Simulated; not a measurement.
# SnCs2S6, B3LYP5: a self-consistent calculation at fixed positions

Program: an electronic-structure code (development build), plane waves with its own PAW datasets. The cell is a known structure type with other elements put in, at an estimated volume. It was generated, and needn't be a real material.

## Input

Lengths are in Å, energies in eV and positions fractional. Keys for the starting density, mixing and convergence are left out.

```yaml
crystal:
  lattice:
    - [0.0, 4.993657, 4.993657]
    - [4.993657, 0.0, 4.993657]
    - [4.993657, 4.993657, 0.0]
  atoms:
    - { symbol: Sn, position: [0.0, 0.0, 0.0] }
    - { symbol: Cs, position: [0.25, 0.25, 0.25] }
    - { symbol: Cs, position: [0.75, 0.75, 0.75] }
    - { symbol: S, position: [0.755, 0.245, 0.245] }
    - { symbol: S, position: [0.245, 0.755, 0.245] }
    - { symbol: S, position: [0.245, 0.755, 0.755] }
    - { symbol: S, position: [0.755, 0.245, 0.755] }
    - { symbol: S, position: [0.245, 0.245, 0.755] }
    - { symbol: S, position: [0.755, 0.755, 0.245] }
kpoints:
  mp_grid: { grid: [2, 2, 2], shift: [0, 0, 0] }
magnetization:
  spin_polarized: false
scf:
  occupations: { method: methfessel_paxton, width: 0.071 }
hamiltonian:
  pseudopotentials: { kind: paw }
  xc: b3lyp5
basis:
  ecutwfc: 420
```

## Result

The hybrid ran on the mesh above. Its free energy and density were then corrected to a 3×3×3 mesh, by adding the change that a BLYP run showed between the two meshes.

- Free energy: -22823.3446 eV per cell, -2535.9272 eV per atom (its zero depends on the PAW datasets)
- Valence electrons: 68
- k-points at the start of the run: 3
- Spin: not polarised

Electrons near each atom are the smooth valence density's integral over a sphere (radii in Å: Sn 1.40, Cs 1.40, S 1.32). The spheres may overlap, only waves up to 11 Å⁻¹ are summed, and the values aren't ionic charges.

| Atom | Electrons |
|---|---|
| Sn 1 | 12.52 |
| Cs 2 | 6.72 |
| Cs 3 | 6.72 |
| S 4 | 5.07 |
| S 5 | 5.07 |
| S 6 | 5.07 |
| S 7 | 5.07 |
| S 8 | 5.07 |
| S 9 | 5.07 |

Long-wave Fourier components of the smooth valence density, as its integral over the cell times exp(-iG·r), in electrons:

| h k l | d, Å | Re | Im |
|---|---|---|---|
| 0 0 1 | 5.766 | 12.5 | 0.00 |
| 0 1 0 | 5.766 | 12.5 | 0.00 |
| 1 0 0 | 5.766 | 12.5 | 0.00 |
| 1 1 1 | 5.766 | 12.5 | 0.00 |
| 0 1 1 | 4.994 | 8.22 | 0.00 |
| 1 0 1 | 4.994 | 8.22 | 0.00 |
| 1 1 0 | 4.994 | 8.22 | 0.00 |
| 0 1 -1 | 3.531 | 10.5 | 0.00 |
| 1 0 -1 | 3.531 | 10.5 | 0.00 |
| 1 1 2 | 3.531 | 10.5 | 0.00 |
| 1 2 1 | 3.531 | 10.5 | 0.00 |
| 1 -1 0 | 3.531 | 10.5 | 0.00 |
| 2 1 1 | 3.531 | 10.5 | 0.00 |
| 0 1 2 | 3.011 | 7.94 | 0.00 |

This state isn't known to be the ground state.
